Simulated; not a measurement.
# Pd4Ga4, PBE: a self-consistent calculation at fixed positions

Program: an electronic-structure code (development build), plane waves with its own PAW datasets. The cell is a known structure type with other elements put in, then strained and with its atoms displaced. It was generated, and needn't be a real material.

## Input

Lengths are in Å, energies in eV and positions fractional. Keys for the starting density, mixing and convergence are left out.

```yaml
crystal:
  lattice:
    - [5.908164, -0.193085, -0.052332]
    - [-0.178797, 5.315081, -0.123475]
    - [-0.030872, -0.078661, 3.498452]
  atoms:
    - { symbol: Pd, position: [0.204333, 0.034352, 0.257474] }
    - { symbol: Pd, position: [0.858947, 0.025394, 0.79855] }
    - { symbol: Pd, position: [0.698511, 0.485343, 0.817544] }
    - { symbol: Pd, position: [0.333714, 0.478589, 0.219032] }
    - { symbol: Ga, position: [0.608947, 0.162557, 0.194833] }
    - { symbol: Ga, position: [0.393571, 0.817767, 0.768614] }
    - { symbol: Ga, position: [0.060619, 0.347864, 0.784166] }
    - { symbol: Ga, position: [0.93717, 0.691238, 0.220432] }
kpoints:
  mp_grid: { grid: [3, 4, 5], shift: [0.0, 0.0, 0.0] }
magnetization:
  spin_polarized: false
scf:
  occupations: { method: tetrahedron }
  lower_state_search: "off"
hamiltonian:
  pseudopotentials: { kind: paw }
  xc: pbe
basis:
  ecutwfc: 420
```

## Result

- Free energy: -43022.0272 eV per cell, -5377.7534 eV per atom (its zero depends on the PAW datasets)
- Valence electrons: 124
- k-points at the start of the run: 31
- Spin: not polarised

Electrons near each atom are the smooth valence density's integral over a sphere (radii in Å: Pd 1.40, Ga 1.40). The spheres may overlap, only waves up to 11 Å⁻¹ are summed, and the values aren't ionic charges.

| Atom | Electrons |
|---|---|
| Pd 1 | 17.91 |
| Pd 2 | 18.09 |
| Pd 3 | 17.92 |
| Pd 4 | 17.84 |
| Ga 5 | 12.90 |
| Ga 6 | 12.45 |
| Ga 7 | 13.36 |
| Ga 8 | 12.76 |

Long-wave Fourier components of the smooth valence density, as the integral over the cell of the density times exp(-iG·r), in electrons:

| h k l | d, Å | Re | Im |
|---|---|---|---|
| 1 0 0 | 5.897 | 4.92 | -1.31 |
| 0 1 0 | 5.302 | -0.39 | -7.35 |
| 1 -1 0 | 4.081 | 4.38 | -1.68 |
| 1 1 0 | 3.818 | 10.1 | -2.42 |
| 0 0 1 | 3.495 | 19.6 | -1.04 |
| 1 0 -1 | 3.034 | 21.8 | 1.44 |
| 0 1 -1 | 2.983 | -2.64 | -0.62 |
| 1 0 1 | 2.981 | -22.3 | 12.7 |
| 2 0 0 | 2.949 | -10.2 | 8.26 |
| 0 1 1 | 2.858 | -4.73 | -5.02 |
| 1 -1 1 | 2.684 | -23.8 | -6.04 |
| 2 -1 0 | 2.654 | 22.6 | -2.44 |
| 0 2 0 | 2.651 | 21.3 | -1.86 |
| 1 1 -1 | 2.640 | -24.7 | -3.84 |

This state isn't known to be the ground state.
